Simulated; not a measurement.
# CsH, a composed functional: a self-consistent calculation at fixed positions

Program: an electronic-structure code (development build), plane waves with its own PAW datasets. The cell is a known structure type with other elements put in, at an estimated volume. It was generated, and needn't be a real material.

## Input

Lengths are in Å, energies in eV and positions fractional. Keys for the starting density, mixing and convergence are left out.

```yaml
crystal:
  lattice:
    - [0.0, 3.048986, 3.048986]
    - [3.048986, 0.0, 3.048986]
    - [3.048986, 3.048986, 0.0]
  atoms:
    - { symbol: Cs, position: [0.0, 0.0, 0.0] }
    - { symbol: H, position: [0.5, 0.5, 0.5] }
kpoints:
  mp_grid: { grid: [3, 3, 3], shift: [0, 0, 0] }
magnetization:
  spin_polarized: false
scf:
  occupations: { method: fermi_dirac }
hamiltonian:
  pseudopotentials: { kind: paw }
  xc:
    exchange: pbe
    correlation: pbe
    exx: { coeff: 0.202, omega: 0.233 }
basis:
  ecutwfc: 420
```

## Result

The hybrid ran on the mesh above. Its free energy and density were then corrected to a 5×5×5 mesh, by adding the change that a PBE run showed between the two meshes.

- Free energy: -5690.9396 eV per cell, -2845.4698 eV per atom (its zero depends on the PAW datasets)
- Valence electrons: 10
- k-points at the start of the run: 4
- Spin: not polarised

Electrons near each atom are the smooth valence density's integral over a sphere (radii in Å: Cs 1.40, H 0.66). The spheres may overlap, only waves up to 11 Å⁻¹ are summed, and the values aren't ionic charges.

| Atom | Electrons |
|---|---|
| Cs 1 | 6.70 |
| H 2 | 0.61 |

Long-wave Fourier components of the smooth valence density, as its integral over the cell times exp(-iG·r), in electrons:

| h k l | d, Å | Re | Im |
|---|---|---|---|
| 0 0 1 | 3.521 | 2.97 | 0.00 |
| 0 1 0 | 3.521 | 2.97 | 0.00 |
| 1 0 0 | 3.521 | 2.97 | 0.00 |
| 1 1 1 | 3.521 | 2.97 | 0.00 |
| 0 1 1 | 3.049 | 4.02 | 0.00 |
| 1 0 1 | 3.049 | 4.02 | 0.00 |
| 1 1 0 | 3.049 | 4.02 | 0.00 |
| 1 2 1 | 2.156 | 1.50 | 0.00 |
| 2 1 1 | 2.156 | 1.50 | 0.00 |
| 0 1 -1 | 2.156 | 1.50 | 0.00 |
| 1 0 -1 | 2.156 | 1.50 | 0.00 |
| 1 1 2 | 2.156 | 1.50 | 0.00 |
| 1 -1 0 | 2.156 | 1.50 | 0.00 |
| 0 1 2 | 1.839 | -0.12 | 0.00 |

This state isn't known to be the ground state.
